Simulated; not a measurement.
# Cd2C2O6, a composed functional: a self-consistent calculation at fixed positions

Program: an electronic-structure code (development build), plane waves with its own PAW datasets. The cell is a known structure type with other elements put in, at an estimated volume, with no exact symmetry. It was generated, and needn't be a real material.

## Input

Lengths are in Å, energies in eV and positions fractional. Keys for the starting density, mixing and convergence are left out.

```yaml
crystal:
  lattice:
    - [4.92628589, -0.02703154, 0.01641504]
    - [-2.48655262, 4.30742023, -0.10741542]
    - [-2.45327672, 1.32150773, 5.16722996]
  atoms:
    - { symbol: Cd, position: [0.002669, 0.993702, 0.008483] }
    - { symbol: Cd, position: [0.507014, 0.512701, 0.502507] }
    - { symbol: C, position: [0.247884, 0.750661, 0.746155] }
    - { symbol: C, position: [0.745148, 0.249175, 0.243935] }
    - { symbol: O, position: [0.512198, 0.734293, 0.748114] }
    - { symbol: O, position: [0.27103, 0.037139, 0.755468] }
    - { symbol: O, position: [0.96092, 0.469129, 0.74175] }
    - { symbol: O, position: [0.481862, 0.234167, 0.258745] }
    - { symbol: O, position: [0.746437, 0.995549, 0.239525] }
    - { symbol: O, position: [0.032011, 0.529034, 0.25287] }
kpoints:
  mp_grid: { grid: [5, 4, 4], shift: [0.5, 0.0, 0.5] }
magnetization:
  spin_polarized: false
scf:
  occupations: { method: fermi_dirac }
  lower_state_search: "off"
hamiltonian:
  pseudopotentials: { kind: paw }
  xc: { exchange: r2scan, correlation: pbesol }
basis:
  ecutwfc: 500
```

## Result

- Free energy: -20476.6650 eV per cell, -2047.6665 eV per atom (its zero depends on the PAW datasets)
- Energy extrapolated to zero smearing: -20476.6650 eV per cell
- Valence electrons: 84
- k-points at the start of the run: 40
- Spin: not polarised

Electrons near each atom are the smooth valence density's integral over a sphere (radii in Å: Cd 1.40, C 1.06, O 0.95). The spheres may overlap, only waves up to 11 Å⁻¹ are summed, and the values aren't ionic charges.

| Atom | Electrons |
|---|---|
| Cd 1 | 18.73 |
| Cd 2 | 18.82 |
| C 3 | 4.98 |
| C 4 | 5.55 |
| O 5 | 5.95 |
| O 6 | 5.85 |
| O 7 | 5.85 |
| O 8 | 6.00 |
| O 9 | 6.03 |
| O 10 | 5.88 |

Long-wave Fourier components of the smooth valence density, as its integral over the cell times exp(-iG·r), in electrons:

| h k l | d, Å | Re | Im |
|---|---|---|---|
| 0 0 1 | 5.204 | -0.19 | -0.65 |
| 0 1 0 | 4.187 | 0.08 | 0.76 |
| 1 -1 -1 | 4.108 | -0.05 | -1.82 |
| 1 0 0 | 4.085 | -1.01 | 0.50 |
| 1 -1 0 | 3.808 | 17.0 | -0.64 |
| 1 0 -1 | 3.762 | 18.7 | 0.94 |
| 0 1 1 | 3.688 | 19.4 | -2.65 |
| 0 1 -1 | 2.957 | 37.2 | 1.44 |
| 1 0 1 | 2.850 | 35.5 | -1.92 |
| 1 -1 -2 | 2.847 | 35.5 | 1.25 |
| 0 0 2 | 2.602 | -3.21 | -2.07 |
| 1 -1 1 | 2.560 | 0.48 | -0.20 |
| 1 0 -2 | 2.538 | -0.23 | 1.79 |
| 1 -2 -1 | 2.485 | 16.4 | 0.15 |

This state isn't known to be the ground state.
